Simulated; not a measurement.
# Na2Gd2S4, PBE: a self-consistent calculation at fixed positions

Program: an electronic-structure code (development build), plane waves with its own PAW datasets. The cell matches entry 4004089 of the Crystallography Open Database, at 0.981 times its volume per atom.

## Input

Lengths are in Å, energies in eV and positions fractional. Keys for the starting density, mixing and convergence are left out.

```yaml
crystal:
  lattice:
    - [0.0, 2.3023621, 13.19434181]
    - [3.98781461, 0.0, 0.0]
    - [0.0, -2.30237204, 6.59717091]
  symmetry: { detect: false, time_reversal: true }
  atoms:
    - { symbol: Na, position: [0.0, 0.0, 0.0] }
    - { symbol: Na, position: [0.5, 0.5, 0.0] }
    - { symbol: Gd, position: [0.0, 0.5, 0.5], spin: 7.0 }
    - { symbol: Gd, position: [0.5, 0.0, 0.5], spin: 7.0 }
    - { symbol: S, position: [0.24472, 0.0, 0.24472] }
    - { symbol: S, position: [0.74472, 0.5, 0.24472] }
    - { symbol: S, position: [0.25528, 0.5, 0.75528] }
    - { symbol: S, position: [0.75528, 0.0, 0.75528] }
kpoints:
  mp_grid: { grid: [3, 5, 5], shift: [0.5, 0.0, 0.5] }
magnetization:
  spin_polarized: true
scf:
  occupations: { method: fermi_dirac, width: 0.0627 }
  lower_state_search: standard
hamiltonian:
  pseudopotentials: { kind: paw }
  xc: pbe
basis:
  ecutwfc: 420
```

## Result

- Free energy: -25260.3289 eV per cell, -3157.5411 eV per atom (its zero depends on the PAW datasets)
- Energy extrapolated to zero smearing: -25260.3289 eV per cell
- Valence electrons: 78
- k-points at the start of the run: 38
- Spin: collinear
- Total spin moment of the cell: about 0.0 μB

Electrons near each atom are the smooth valence density's integral over a sphere (radii in Å: Na 1.40, Gd 1.40, S 1.32). The spheres may overlap, only waves up to 11 Å⁻¹ are summed, and the values aren't ionic charges. The spin moments are the program's own, from other spheres that don't overlap.

| Atom | Electrons | Spin moment, μB |
|---|---|---|
| Na 1 | 8.28 | 0.00 |
| Na 2 | 8.28 | 0.00 |
| Gd 3 | 15.69 | 6.89 |
| Gd 4 | 15.69 | -6.89 |
| S 5 | 5.41 | 0.00 |
| S 6 | 5.41 | 0.00 |
| S 7 | 5.41 | 0.00 |
| S 8 | 5.41 | 0.00 |

Long-wave Fourier components of the smooth valence density, as its integral over the cell times exp(-iG·r), in electrons:

| h k l | d, Å | Re | Im |
|---|---|---|---|
| 2 0 1 | 6.597 | -16.8 | 0.00 |
| 0 0 1 | 3.402 | -8.48 | 0.00 |
| 1 1 0 | 3.402 | -8.48 | 0.00 |
| 1 -1 0 | 3.402 | -8.48 | 0.00 |
| 4 0 2 | 3.299 | 24.0 | 0.00 |
| 2 0 0 | 3.261 | 23.7 | 0.00 |
| 1 1 1 | 3.261 | 23.7 | 0.00 |
| 1 -1 1 | 3.261 | 23.7 | 0.00 |
| 2 0 2 | 2.832 | 42.4 | 0.00 |
| 3 1 1 | 2.832 | 42.4 | 0.00 |
| 3 -1 1 | 2.832 | 42.4 | 0.00 |
| 4 0 1 | 2.602 | -4.29 | 0.00 |
| 3 1 2 | 2.602 | -4.29 | 0.00 |
| 3 -1 2 | 2.602 | -4.29 | 0.00 |

This state isn't known to be the ground state.
